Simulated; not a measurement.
# Pd4As7, a composed functional: a self-consistent calculation at fixed positions

Program: an electronic-structure code (development build), plane waves with its own PAW datasets. The cell is a crystal's, with a point defect. It was generated, and needn't be a real material.

## Input

Lengths are in Å, energies in eV and positions fractional. Keys for the starting density, mixing and convergence are left out.

```yaml
crystal:
  lattice:
    - [6.019467, -0.029603, 0.010982]
    - [-0.029603, 6.173308, 0.053926]
    - [0.010982, 0.053926, 6.071512]
  atoms:
    - { symbol: Pd, position: [0.003657, 0.002845, 0.993922] }
    - { symbol: Pd, position: [0.50072, 0.998242, 0.500112] }
    - { symbol: Pd, position: [0.500502, 0.503919, 0.006658] }
    - { symbol: Pd, position: [0.995618, 0.499485, 0.502616] }
    - { symbol: As, position: [0.376933, 0.377879, 0.380162] }
    - { symbol: As, position: [0.116703, 0.614275, 0.882127] }
    - { symbol: As, position: [0.627854, 0.877247, 0.117114] }
    - { symbol: As, position: [0.625246, 0.620539, 0.619622] }
    - { symbol: As, position: [0.884792, 0.380035, 0.12374] }
    - { symbol: As, position: [0.124143, 0.875571, 0.381334] }
    - { symbol: As, position: [0.380823, 0.118826, 0.873604] }
kpoints:
  mp_grid: { grid: [3, 3, 3], shift: [0.0, 0.5, 0.0] }
magnetization:
  spin_polarized: false
scf:
  occupations: { method: fermi_dirac }
  lower_state_search: "off"
hamiltonian:
  pseudopotentials: { kind: paw }
  xc: { exchange: { rpbe: 0.58, b88: 0.42 }, correlation: vwn5 }
basis:
  ecutwfc: 420
```

## Result

- Free energy: -62458.6784 eV per cell, -5678.0617 eV per atom (its zero depends on the PAW datasets)
- Energy extrapolated to zero smearing: -62458.5842 eV per cell
- Valence electrons: 177
- k-points at the start of the run: 14
- Spin: not polarised

Electrons near each atom are the smooth valence density's integral over a sphere (radii in Å: Pd 1.40, As 1.40). The spheres may overlap, only waves up to 11 Å⁻¹ are summed, and the values aren't ionic charges.

| Atom | Electrons |
|---|---|
| Pd 1 | 17.40 |
| Pd 2 | 17.41 |
| Pd 3 | 17.51 |
| Pd 4 | 17.45 |
| As 5 | 14.08 |
| As 6 | 14.09 |
| As 7 | 14.08 |
| As 8 | 14.09 |
| As 9 | 14.11 |
| As 10 | 13.84 |
| As 11 | 14.08 |

Long-wave Fourier components of the smooth valence density, as the integral over the cell of the density times exp(-iG·r), in electrons:

| h k l | d, Å | Re | Im |
|---|---|---|---|
| 0 1 0 | 6.172 | -10.3 | 9.46 |
| 0 0 1 | 6.071 | 9.36 | -8.64 |
| 1 0 0 | 6.019 | -8.67 | -8.62 |
| 0 1 1 | 4.367 | 0.86 | -10.2 |
| 1 -1 0 | 4.330 | -0.75 | -11.7 |
| 0 1 -1 | 4.290 | 11.4 | -1.38 |
| 1 1 0 | 4.288 | -14.0 | -1.20 |
| 1 0 1 | 4.282 | 12.3 | 0.46 |
| 1 0 -1 | 4.266 | 1.48 | 11.1 |
| 1 -1 -1 | 3.542 | 11.0 | 10.1 |
| 1 1 1 | 3.528 | 26.2 | -8.32 |
| 1 -1 1 | 3.510 | 27.4 | 8.73 |
| 1 1 -1 | 3.478 | 25.4 | 8.43 |
| 0 2 0 | 3.086 | 51.9 | 9.60 |

This state isn't known to be the ground state.
